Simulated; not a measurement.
# B2I6, r2SCAN: a self-consistent calculation at fixed positions

Program: an electronic-structure code (development build), plane waves with its own PAW datasets. The cell is strained, with displaced atoms. It was generated, and needn't be a real material.

## Input

Lengths are in Å, energies in eV and positions fractional. Keys for the starting density, mixing and convergence are left out.

```yaml
crystal:
  lattice:
    - [7.170549, -0.031727, 0.007709]
    - [-3.612751, 6.102805, -0.003107]
    - [0.00812, 0.000909, 7.4243]
  atoms:
    - { symbol: B, position: [0.297374, 0.647022, 0.259277] }
    - { symbol: B, position: [0.682934, 0.344016, 0.775785] }
    - { symbol: I, position: [0.039231, 0.359135, 0.233916] }
    - { symbol: I, position: [0.649637, 0.029658, 0.742634] }
    - { symbol: I, position: [0.649155, 0.670458, 0.242693] }
    - { symbol: I, position: [0.953076, 0.654962, 0.755409] }
    - { symbol: I, position: [0.335488, 0.966259, 0.24963] }
    - { symbol: I, position: [0.373997, 0.317795, 0.739959] }
kpoints:
  mp_grid: { grid: [3, 3, 3], shift: [0.5, 0.0, 0.5] }
magnetization:
  spin_polarized: false
scf:
  occupations: { method: fermi_dirac }
  lower_state_search: "off"
hamiltonian:
  pseudopotentials: { kind: paw }
  xc: r2scan
basis:
  ecutwfc: 500
```

## Result

- Free energy: -45481.1293 eV per cell, -5685.1412 eV per atom (its zero depends on the PAW datasets)
- Energy extrapolated to zero smearing: -45481.1293 eV per cell
- Valence electrons: 108
- k-points at the start of the run: 14
- Spin: not polarised

Electrons near each atom are the smooth valence density's integral over a sphere (radii in Å: B 1.15, I 1.40). The spheres may overlap, only waves up to 11 Å⁻¹ are summed, and the values aren't ionic charges.

| Atom | Electrons |
|---|---|
| B 1 | 2.79 |
| B 2 | 2.84 |
| I 3 | 15.27 |
| I 4 | 15.15 |
| I 5 | 15.05 |
| I 6 | 15.18 |
| I 7 | 15.13 |
| I 8 | 15.16 |

Long-wave Fourier components of the smooth valence density, as its integral over the cell times exp(-iG·r), in electrons:

| h k l | d, Å | Re | Im |
|---|---|---|---|
| 0 0 1 | 7.424 | 1.40 | 0.03 |
| 1 -1 0 | 6.202 | -5.54 | -4.69 |
| 1 0 0 | 6.154 | -8.70 | 1.29 |
| 0 1 0 | 6.087 | -4.60 | 0.68 |
| 1 -1 1 | 4.764 | 15.2 | 0.78 |
| 1 -1 -1 | 4.756 | -16.2 | 0.01 |
| 1 0 1 | 4.743 | -10.7 | -2.08 |
| 1 0 -1 | 4.733 | 15.2 | 3.54 |
| 0 1 1 | 4.708 | 9.50 | 2.41 |
| 0 1 -1 | 4.707 | -13.0 | -1.51 |
| 0 0 2 | 3.712 | -73.6 | -4.51 |
| 2 -1 0 | 3.585 | -22.5 | 3.20 |
| 1 -2 0 | 3.545 | -33.0 | -1.01 |
| 1 1 0 | 3.518 | -32.5 | 0.50 |

This state isn't known to be the ground state.
